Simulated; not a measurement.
# Mn2Co2, PBE: a self-consistent calculation at fixed positions

Program: an electronic-structure code (development build), plane waves with its own PAW datasets. The cell is a known structure type with other elements put in, at an estimated volume. It was generated, and needn't be a real material.

## Input

Lengths are in Å, energies in eV and positions fractional. Keys for the starting density, mixing and convergence are left out.

```yaml
crystal:
  lattice:
    - [1.42606, 2.470003, 0.0]
    - [-1.42606, 2.470003, 0.0]
    - [0.0, -1.646668, 7.4328]
  atoms:
    - { symbol: Mn, position: [0.3708, 0.3708, 0.1124] }
    - { symbol: Mn, position: [0.6292, 0.6292, 0.8876] }
    - { symbol: Co, position: [0.1276, 0.1276, 0.3828] }
    - { symbol: Co, position: [0.8724, 0.8724, 0.6172] }
kpoints:
  mp_grid: { grid: [7, 7, 3], shift: [0.0, 0.0, 0.5] }
magnetization:
  spin_polarized: false
scf:
  occupations: { method: gaussian, width: 0.0368 }
  lower_state_search: "off"
hamiltonian:
  pseudopotentials: { kind: paw }
  xc: pbe
basis:
  ecutwfc: 420
```

## Result

- Free energy: -18047.1746 eV per cell, -4511.7936 eV per atom (its zero depends on the PAW datasets)
- Energy extrapolated to zero smearing: -18047.1704 eV per cell
- Valence electrons: 64
- k-points at the start of the run: 44
- Spin: not polarised

Electrons near each atom are the smooth valence density's integral over a sphere (radii in Å: Mn 1.40, Co 1.39). The spheres may overlap, only waves up to 11 Å⁻¹ are summed, and the values aren't ionic charges.

| Atom | Electrons |
|---|---|
| Mn 1 | 14.72 |
| Mn 2 | 14.72 |
| Co 3 | 16.54 |
| Co 4 | 16.54 |

Long-wave Fourier components of the smooth valence density, as its integral over the cell times exp(-iG·r), in electrons:

| h k l | d, Å | Re | Im |
|---|---|---|---|
| 0 0 1 | 7.433 | -2.51 | 0.00 |
| 0 0 2 | 3.716 | 6.43 | 0.00 |
| 0 0 3 | 2.478 | 4.06 | 0.00 |
| 0 1 0 | 2.455 | 3.16 | 0.00 |
| 1 1 -1 | 2.455 | 3.16 | 0.00 |
| 1 0 0 | 2.455 | 3.16 | 0.00 |
| 0 1 -1 | 2.412 | -1.69 | 0.00 |
| 1 0 -1 | 2.412 | -1.69 | 0.00 |
| 1 1 0 | 2.412 | -1.69 | 0.00 |
| 0 1 1 | 2.258 | -37.5 | 0.00 |
| 1 0 1 | 2.258 | -37.5 | 0.00 |
| 1 1 -2 | 2.258 | -37.6 | 0.00 |
| 0 1 -2 | 2.161 | -3.44 | 0.00 |
| 1 0 -2 | 2.161 | -3.44 | 0.00 |

This state isn't known to be the ground state.
